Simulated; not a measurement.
# Ag2K2F8, a composed functional: a self-consistent calculation at fixed positions

Program: an electronic-structure code (development build), plane waves with its own PAW datasets. The cell is a slab in vacuum. It was generated, and needn't be a real material.

## Input

Lengths are in Å, energies in eV and positions fractional. Keys for the starting density, mixing and convergence are left out.

```yaml
crystal:
  lattice:
    - [6.88099, 0.0, 0.0]
    - [-0.314564, 8.108499, 0.0]
    - [0.0, 0.0, 19.92939564]
  atoms:
    - { symbol: Ag, position: [0.010455, 0.477917, 0.42664982] }
    - { symbol: Ag, position: [0.016532, 0.98145, 0.42817942] }
    - { symbol: K, position: [0.516252, 0.225265, 0.42843369] }
    - { symbol: K, position: [0.512234, 0.729004, 0.42650566] }
    - { symbol: F, position: [0.972441, 0.485874, 0.51726576] }
    - { symbol: F, position: [0.85209, 0.141161, 0.46744561] }
    - { symbol: F, position: [0.092688, 0.979672, 0.57349434] }
    - { symbol: F, position: [0.853775, 0.820682, 0.46590296] }
    - { symbol: F, position: [0.512614, 0.316085, 0.55100155] }
    - { symbol: F, position: [0.406487, 0.975552, 0.49729411] }
    - { symbol: F, position: [0.521528, 0.647142, 0.54891119] }
    - { symbol: F, position: [0.278264, 0.479232, 0.43981006] }
kpoints:
  mp_grid: { grid: [3, 3, 1], shift: [0.5, 0.5, 0.0] }
magnetization:
  spin_polarized: false
scf:
  occupations: { method: fermi_dirac }
  lower_state_search: "off"
hamiltonian:
  pseudopotentials: { kind: paw }
  xc:
    exchange: { pbe: { weight: 1.0, kappa: 0.835, mu: 0.24 } }
    correlation: { pbe: { weight: 1.0, beta: 0.0486 } }
efield:
  axis: 3
  dipole_correction: true
  amplitude: -0.142
basis:
  ecutwfc: 420
```

## Result

- Free energy: -24799.2103 eV per cell, -2066.6009 eV per atom (its zero depends on the PAW datasets)
- Energy extrapolated to zero smearing: -24798.8129 eV per cell
- Valence electrons: 112
- k-points at the start of the run: 5
- Spin: not polarised

Electrons near each atom are the smooth valence density's integral over a sphere (radii in Å: Ag 1.40, K 1.40, F 0.96). The spheres may overlap, only waves up to 11 Å⁻¹ are summed, and the values aren't ionic charges.

| Atom | Electrons |
|---|---|
| Ag 1 | 18.43 |
| Ag 2 | 18.30 |
| K 3 | 7.85 |
| K 4 | 7.86 |
| F 5 | 6.62 |
| F 6 | 6.64 |
| F 7 | 6.32 |
| F 8 | 6.68 |
| F 9 | 6.38 |
| F 10 | 6.51 |
| F 11 | 6.38 |
| F 12 | 6.71 |

Long-wave Fourier components of the smooth valence density, as its integral over the cell times exp(-iG·r), in electrons:

| h k l | d, Å | Re | Im |
|---|---|---|---|
| 0 0 1 | 19.929 | -103 | -21.1 |
| 0 0 2 | 9.965 | 79.2 | 36.7 |
| 0 1 0 | 8.108 | 0.63 | 0.15 |
| 0 1 1 | 7.511 | -0.82 | 0.91 |
| 0 1 -1 | 7.511 | -0.50 | -1.24 |
| 1 0 0 | 6.876 | 19.1 | -2.25 |
| 0 0 3 | 6.643 | -46.2 | -43.2 |
| 1 0 1 | 6.500 | -16.9 | -8.93 |
| 1 0 -1 | 6.500 | -17.1 | 12.0 |
| 0 1 2 | 6.289 | 1.05 | -1.14 |
| 0 1 -2 | 6.289 | 0.53 | 1.55 |
| 1 0 2 | 5.659 | 10.8 | 19.3 |
| 1 0 -2 | 5.659 | 11.5 | -18.4 |
| 1 -1 0 | 5.347 | 5.62 | 2.16 |

This state isn't known to be the ground state.
